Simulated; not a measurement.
# Cd2C2O6, PBE: a self-consistent calculation at fixed positions

Program: an electronic-structure code (development build), plane waves with its own PAW datasets. The cell is a known structure type with other elements put in, then strained and with its atoms displaced. It was generated, and needn't be a real material.

## Input

Lengths are in Å, energies in eV and positions fractional. Keys for the starting density, mixing and convergence are left out.

```yaml
crystal:
  lattice:
    - [2.532208, 4.276393, 0.112211]
    - [-2.609931, 4.321266, 0.042597]
    - [-2.50841, 1.552456, 5.399332]
  atoms:
    - { symbol: Cd, position: [0.044096, 0.976042, 0.006775] }
    - { symbol: Cd, position: [0.482884, 0.028662, 0.493906] }
    - { symbol: C, position: [0.250822, 0.494519, 0.743823] }
    - { symbol: C, position: [0.768125, 0.515356, 0.265615] }
    - { symbol: O, position: [0.53217, 0.22548, 0.749511] }
    - { symbol: O, position: [0.21092, 0.788259, 0.752534] }
    - { symbol: O, position: [0.972881, 0.50647, 0.756342] }
    - { symbol: O, position: [0.466142, 0.781576, 0.249593] }
    - { symbol: O, position: [0.767415, 0.210444, 0.2627] }
    - { symbol: O, position: [0.99721, 0.516784, 0.250116] }
kpoints:
  mp_grid: { grid: [4, 5, 4], shift: [0.5, 0.0, 0.5] }
magnetization:
  spin_polarized: false
scf:
  occupations: { method: fermi_dirac, width: 0.0874 }
  lower_state_search: "off"
hamiltonian:
  pseudopotentials: { kind: paw }
  xc: pbe
basis:
  ecutwfc: 420
```

## Result

- Free energy: -20411.0639 eV per cell, -2041.1064 eV per atom (its zero depends on the PAW datasets)
- Energy extrapolated to zero smearing: -20411.0639 eV per cell
- Valence electrons: 84
- k-points at the start of the run: 40
- Spin: not polarised

Electrons near each atom are the smooth valence density's integral over a sphere (radii in Å: Cd 1.40, C 1.06, O 0.95). The spheres may overlap, only waves up to 11 Å⁻¹ are summed, and the values aren't ionic charges.

| Atom | Electrons |
|---|---|
| Cd 1 | 18.74 |
| Cd 2 | 18.63 |
| C 3 | 4.85 |
| C 4 | 5.45 |
| O 5 | 5.75 |
| O 6 | 5.78 |
| O 7 | 5.82 |
| O 8 | 5.77 |
| O 9 | 5.65 |
| O 10 | 6.16 |

Long-wave Fourier components of the smooth valence density, as its integral over the cell times exp(-iG·r), in electrons:

| h k l | d, Å | Re | Im |
|---|---|---|---|
| 0 0 1 | 5.404 | -0.57 | -1.35 |
| 0 1 1 | 4.283 | 0.92 | 4.12 |
| 1 0 0 | 4.270 | 1.68 | -5.01 |
| 1 1 0 | 4.116 | -0.23 | -0.30 |
| 0 1 0 | 3.908 | 19.6 | 0.39 |
| 1 1 1 | 3.854 | 16.8 | -2.46 |
| 1 0 -1 | 3.784 | 18.2 | -3.44 |
| 1 0 1 | 3.038 | 36.6 | -2.49 |
| 0 1 2 | 2.988 | 36.2 | -1.70 |
| 1 1 -1 | 2.896 | 36.6 | -3.09 |
| 0 0 2 | 2.702 | -3.31 | 1.18 |
| 1 1 2 | 2.635 | 0.39 | -2.68 |
| 0 1 -1 | 2.627 | -0.56 | 5.59 |
| 1 -1 -1 | 2.570 | 15.1 | -2.18 |

This state isn't known to be the ground state.
